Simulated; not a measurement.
# Pb2F2Ru, PBE: a self-consistent calculation at fixed positions

Program: an electronic-structure code (development build), plane waves with its own PAW datasets. The cell is a known structure type with other elements put in, at an estimated volume. It was generated, and needn't be a real material.

## Input

Lengths are in Å, energies in eV and positions fractional. Keys for the starting density, mixing and convergence are left out.

```yaml
crystal:
  lattice:
    - [0.0, 3.77082009, 0.0]
    - [3.77082009, 0.0, 0.0]
    - [1.88541004, 1.88541004, -6.26862611]
  atoms:
    - { symbol: Pb, position: [0.15, 0.15, 0.7] }
    - { symbol: Pb, position: [0.85, 0.85, 0.3] }
    - { symbol: F, position: [0.75, 0.25, 0.5] }
    - { symbol: F, position: [0.25, 0.75, 0.5] }
    - { symbol: Ru, position: [0.5, 0.5, 0.0] }
kpoints:
  mp_grid: { grid: [5, 5, 3], shift: [0.5, 0.5, 0.5] }
magnetization:
  spin_polarized: false
scf:
  occupations: { method: fermi_dirac, width: 0.0631 }
  lower_state_search: "off"
hamiltonian:
  pseudopotentials: { kind: paw }
  xc: pbe
basis:
  ecutwfc: 420
```

## Result

- Free energy: -31303.3949 eV per cell, -6260.6790 eV per atom (its zero depends on the PAW datasets)
- Energy extrapolated to zero smearing: -31303.3572 eV per cell
- Valence electrons: 58
- k-points at the start of the run: 24
- Spin: not polarised

Electrons near each atom are the smooth valence density's integral over a sphere (radii in Å: Pb 1.40, F 0.96, Ru 1.40). The spheres may overlap, only waves up to 11 Å⁻¹ are summed, and the values aren't ionic charges.

| Atom | Electrons |
|---|---|
| Pb 1 | 12.02 |
| Pb 2 | 12.02 |
| F 3 | 6.79 |
| F 4 | 6.79 |
| Ru 5 | 14.73 |

Long-wave Fourier components of the smooth valence density, as its integral over the cell times exp(-iG·r), in electrons:

| h k l | d, Å | Re | Im |
|---|---|---|---|
| 0 0 1 | 6.269 | -6.14 | 0.00 |
| 0 1 0 | 3.611 | -0.84 | 0.00 |
| 0 1 1 | 3.611 | -0.84 | 0.00 |
| 1 0 0 | 3.611 | -0.84 | 0.00 |
| 1 0 1 | 3.611 | -0.84 | 0.00 |
| 0 0 2 | 3.134 | 8.33 | 0.00 |
| 0 1 2 | 2.800 | -22.2 | 0.00 |
| 1 0 2 | 2.800 | -22.2 | 0.00 |
| 0 1 -1 | 2.800 | -22.2 | 0.00 |
| 1 0 -1 | 2.800 | -22.2 | 0.00 |
| 1 1 1 | 2.666 | 11.5 | 0.00 |
| 1 -1 0 | 2.666 | 11.5 | 0.00 |
| 1 1 2 | 2.454 | 13.8 | 0.00 |
| 1 1 0 | 2.454 | 13.8 | 0.00 |

This state isn't known to be the ground state.
